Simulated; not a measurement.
# K6B2P4, r2SCAN: a self-consistent calculation at fixed positions

Program: an electronic-structure code (development build), plane waves with its own PAW datasets. The cell matches entry 8103458 of the Crystallography Open Database, at 1.010 times its volume per atom.

## Input

Lengths are in Å, energies in eV and positions fractional. Keys for the starting density, mixing and convergence are left out.

```yaml
crystal:
  lattice:
    - [4.696645, 4.461863, 0.0]
    - [4.696645, -4.461863, 0.0]
    - [3.238558, 0.0, -8.443336]
  atoms:
    - { symbol: K, position: [0.15584, 0.25552, 0.51826] }
    - { symbol: K, position: [0.74448, 0.84416, 0.98174] }
    - { symbol: K, position: [0.84416, 0.74448, 0.48174] }
    - { symbol: K, position: [0.25552, 0.15584, 0.01826] }
    - { symbol: B, position: [0.71851, 0.28149, 0.75] }
    - { symbol: B, position: [0.28149, 0.71851, 0.25] }
    - { symbol: K, position: [0.34576, 0.65424, 0.75] }
    - { symbol: K, position: [0.65424, 0.34576, 0.25] }
    - { symbol: P, position: [0.59556, 0.15006, 0.64501] }
    - { symbol: P, position: [0.84994, 0.40444, 0.85499] }
    - { symbol: P, position: [0.40444, 0.84994, 0.35499] }
    - { symbol: P, position: [0.15006, 0.59556, 0.14501] }
kpoints:
  mp_grid: { grid: [3, 3, 2], shift: [0.5, 0.5, 0.5] }
magnetization:
  spin_polarized: false
scf:
  occupations: { method: fermi_dirac }
  lower_state_search: "off"
hamiltonian:
  pseudopotentials: { kind: paw }
  xc: r2scan
basis:
  ecutwfc: 500
```

## Result

- Free energy: -12611.2324 eV per cell, -1050.9360 eV per atom (its zero depends on the PAW datasets)
- Energy extrapolated to zero smearing: -12611.2324 eV per cell
- Valence electrons: 80
- k-points at the start of the run: 6
- Spin: not polarised

Electrons near each atom are the smooth valence density's integral over a sphere (radii in Å: K 1.40, B 1.15, P 1.39). The spheres may overlap, only waves up to 11 Å⁻¹ are summed, and the values aren't ionic charges.

| Atom | Electrons |
|---|---|
| K 1 | 7.83 |
| K 2 | 7.83 |
| K 3 | 7.83 |
| K 4 | 7.83 |
| B 5 | 3.08 |
| B 6 | 3.08 |
| K 7 | 7.82 |
| K 8 | 7.82 |
| P 9 | 4.69 |
| P 10 | 4.69 |
| P 11 | 4.69 |
| P 12 | 4.69 |

Long-wave Fourier components of the smooth valence density, as the integral over the cell of the density times exp(-iG·r), in electrons:

| h k l | d, Å | Re | Im |
|---|---|---|---|
| 0 1 0 | 6.255 | -3.70 | 0.00 |
| 1 0 0 | 6.255 | -3.70 | 0.00 |
| 0 1 1 | 5.782 | 3.46 | 0.00 |
| 1 0 1 | 5.782 | -3.46 | 0.00 |
| 0 1 -1 | 4.506 | 1.06 | 0.00 |
| 1 0 -1 | 4.506 | -1.06 | 0.00 |
| 1 -1 0 | 4.462 | 0.12 | 0.00 |
| 1 1 0 | 4.385 | -5.46 | 0.00 |
| 0 0 2 | 4.222 | 5.02 | 0.00 |
| 0 1 2 | 4.006 | 7.88 | 0.00 |
| 1 0 2 | 4.006 | 7.88 | 0.00 |
| 1 -1 1 | 3.945 | -8.71 | 0.00 |
| 1 -1 -1 | 3.945 | 8.71 | 0.00 |
| 1 1 2 | 3.795 | -27.2 | 0.00 |

This state isn't known to be the ground state.
